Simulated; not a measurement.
# Ge4Pr2Fe8, r2SCAN: a self-consistent calculation at fixed positions

Program: an electronic-structure code (development build), plane waves with its own PAW datasets. The cell is a known structure type with other elements put in, at an estimated volume. It was generated, and needn't be a real material.

## Input

Lengths are in Å, energies in eV and positions fractional. Keys for the starting density, mixing and convergence are left out.

```yaml
crystal:
  lattice:
    - [7.500436, 0.0, 0.0]
    - [0.0, 7.500436, 0.0]
    - [0.0, 0.0, 4.022564]
  atoms:
    - { symbol: Ge, position: [0.2146, 0.7854, 0.0] }
    - { symbol: Ge, position: [0.7146, 0.7146, 0.5] }
    - { symbol: Ge, position: [0.7854, 0.2146, 0.0] }
    - { symbol: Ge, position: [0.2854, 0.2854, 0.5] }
    - { symbol: Pr, position: [0.0, 0.0, 0.5] }
    - { symbol: Pr, position: [0.5, 0.5, 0.0] }
    - { symbol: Fe, position: [0.092, 0.358, 0.0] }
    - { symbol: Fe, position: [0.142, 0.592, 0.5] }
    - { symbol: Fe, position: [0.908, 0.642, 0.0] }
    - { symbol: Fe, position: [0.858, 0.408, 0.5] }
    - { symbol: Fe, position: [0.592, 0.142, 0.5] }
    - { symbol: Fe, position: [0.642, 0.908, 0.0] }
    - { symbol: Fe, position: [0.408, 0.858, 0.5] }
    - { symbol: Fe, position: [0.358, 0.092, 0.0] }
kpoints:
  mp_grid: { grid: [3, 3, 5], shift: [0.0, 0.0, 0.0] }
magnetization:
  spin_polarized: false
scf:
  occupations: { method: fermi_dirac, width: 0.0421 }
  lower_state_search: standard
hamiltonian:
  pseudopotentials: { kind: paw }
  xc: r2scan
basis:
  ecutwfc: 500
```

## Result

- Free energy: -66989.0583 eV per cell, -4784.9327 eV per atom (its zero depends on the PAW datasets)
- Energy extrapolated to zero smearing: -66988.9267 eV per cell
- Valence electrons: 210
- k-points at the start of the run: 9
- Spin: not polarised

Electrons near each atom are the smooth valence density's integral over a sphere (radii in Å: Ge 1.40, Pr 1.40, Fe 1.40). The spheres may overlap, only waves up to 11 Å⁻¹ are summed, and the values aren't ionic charges.

| Atom | Electrons |
|---|---|
| Ge 1 | 13.25 |
| Ge 2 | 13.25 |
| Ge 3 | 13.25 |
| Ge 4 | 13.25 |
| Pr 5 | 10.39 |
| Pr 6 | 10.39 |
| Fe 7 | 15.68 |
| Fe 8 | 15.68 |
| Fe 9 | 15.68 |
| Fe 10 | 15.68 |
| Fe 11 | 15.68 |
| Fe 12 | 15.68 |
| Fe 13 | 15.68 |
| Fe 14 | 15.68 |

Long-wave Fourier components of the smooth valence density, as its integral over the cell times exp(-iG·r), in electrons:

| h k l | d, Å | Re | Im |
|---|---|---|---|
| 1 1 0 | 5.304 | -38.3 | 0.00 |
| 1 -1 0 | 5.304 | -38.3 | 0.00 |
| 0 2 0 | 3.750 | -14.9 | 0.00 |
| 2 0 0 | 3.750 | -14.9 | 0.00 |
| 0 1 1 | 3.545 | 6.12 | 0.00 |
| 0 1 -1 | 3.545 | 6.12 | 0.00 |
| 1 0 1 | 3.545 | 6.12 | 0.00 |
| 1 0 -1 | 3.545 | 6.12 | 0.00 |
| 1 2 0 | 3.354 | 8.57 | 0.00 |
| 1 -2 0 | 3.354 | -8.57 | 0.00 |
| 2 1 0 | 3.354 | 8.57 | 0.00 |
| 2 -1 0 | 3.354 | -8.57 | 0.00 |
| 1 1 1 | 3.205 | -2.24 | 0.00 |
| 1 1 -1 | 3.205 | -2.24 | 0.00 |

This state isn't known to be the ground state.
